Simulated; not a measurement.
# In2Ag6Se6, PBE: a self-consistent calculation at fixed positions

Program: an electronic-structure code (development build), plane waves with its own PAW datasets. The cell is a known structure type with other elements put in, then strained and with its atoms displaced. It was generated, and needn't be a real material.

## Input

Lengths are in Å, energies in eV and positions fractional. Keys for the starting density, mixing and convergence are left out.

```yaml
crystal:
  lattice:
    - [5.716323, 3.425134, 2.979458]
    - [-5.641195, 3.32833, 2.943587]
    - [-0.046271, -6.818312, 3.031332]
  atoms:
    - { symbol: In, position: [0.999201, 0.006672, 0.016547] }
    - { symbol: In, position: [0.506796, 0.496674, 0.506509] }
    - { symbol: Ag, position: [0.480848, 0.276173, 0.936665] }
    - { symbol: Ag, position: [0.935055, 0.485399, 0.292686] }
    - { symbol: Ag, position: [0.283796, 0.93208, 0.470868] }
    - { symbol: Ag, position: [0.435763, 0.783971, 0.976332] }
    - { symbol: Ag, position: [0.795389, 0.977399, 0.445357] }
    - { symbol: Ag, position: [0.982838, 0.423337, 0.791124] }
    - { symbol: Se, position: [0.602966, 0.254807, 0.29831] }
    - { symbol: Se, position: [0.290283, 0.602264, 0.263135] }
    - { symbol: Se, position: [0.265616, 0.299821, 0.608253] }
    - { symbol: Se, position: [0.781476, 0.750244, 0.10066] }
    - { symbol: Se, position: [0.765173, 0.112246, 0.795233] }
    - { symbol: Se, position: [0.100656, 0.794379, 0.768972] }
kpoints:
  mp_grid: { grid: [3, 3, 3], shift: [0.5, 0.5, 0.0] }
magnetization:
  spin_polarized: false
scf:
  occupations: { method: fermi_dirac }
  lower_state_search: "off"
hamiltonian:
  pseudopotentials: { kind: paw }
  xc: pbe
basis:
  ecutwfc: 420
```

## Result

- Free energy: -89553.9287 eV per cell, -6396.7092 eV per atom (its zero depends on the PAW datasets)
- Energy extrapolated to zero smearing: -89553.9162 eV per cell
- Valence electrons: 236
- k-points at the start of the run: 14
- Spin: not polarised

Electrons near each atom are the smooth valence density's integral over a sphere (radii in Å: In 1.40, Ag 1.40, Se 1.40). The spheres may overlap, only waves up to 11 Å⁻¹ are summed, and the values aren't ionic charges.

| Atom | Electrons |
|---|---|
| In 1 | 11.58 |
| In 2 | 11.65 |
| Ag 3 | 17.94 |
| Ag 4 | 17.96 |
| Ag 5 | 17.99 |
| Ag 6 | 18.00 |
| Ag 7 | 17.94 |
| Ag 8 | 18.01 |
| Se 9 | 15.09 |
| Se 10 | 15.09 |
| Se 11 | 15.10 |
| Se 12 | 15.08 |
| Se 13 | 15.14 |
| Se 14 | 15.06 |

Long-wave Fourier components of the smooth valence density, as its integral over the cell times exp(-iG·r), in electrons:

| h k l | d, Å | Re | Im |
|---|---|---|---|
| 0 0 1 | 6.775 | 0.23 | 0.21 |
| 1 0 0 | 6.664 | 0.52 | 0.43 |
| 0 1 0 | 6.585 | -0.33 | -1.41 |
| 1 0 -1 | 5.875 | -16.4 | 0.10 |
| 0 1 -1 | 5.788 | -18.7 | 0.13 |
| 1 -1 0 | 5.678 | -16.9 | 0.24 |
| 1 1 -1 | 4.402 | -1.21 | -3.66 |
| 1 -1 -1 | 4.365 | 1.96 | 0.55 |
| 1 -1 1 | 4.338 | -4.30 | 1.49 |
| 1 0 1 | 4.095 | 12.0 | 26.6 |
| 0 1 1 | 4.087 | 17.0 | 26.6 |
| 1 1 0 | 4.078 | 14.8 | 26.8 |
| 1 0 -2 | 3.558 | -32.5 | -7.11 |
| 0 1 -2 | 3.531 | 30.9 | 10.1 |

This state isn't known to be the ground state.
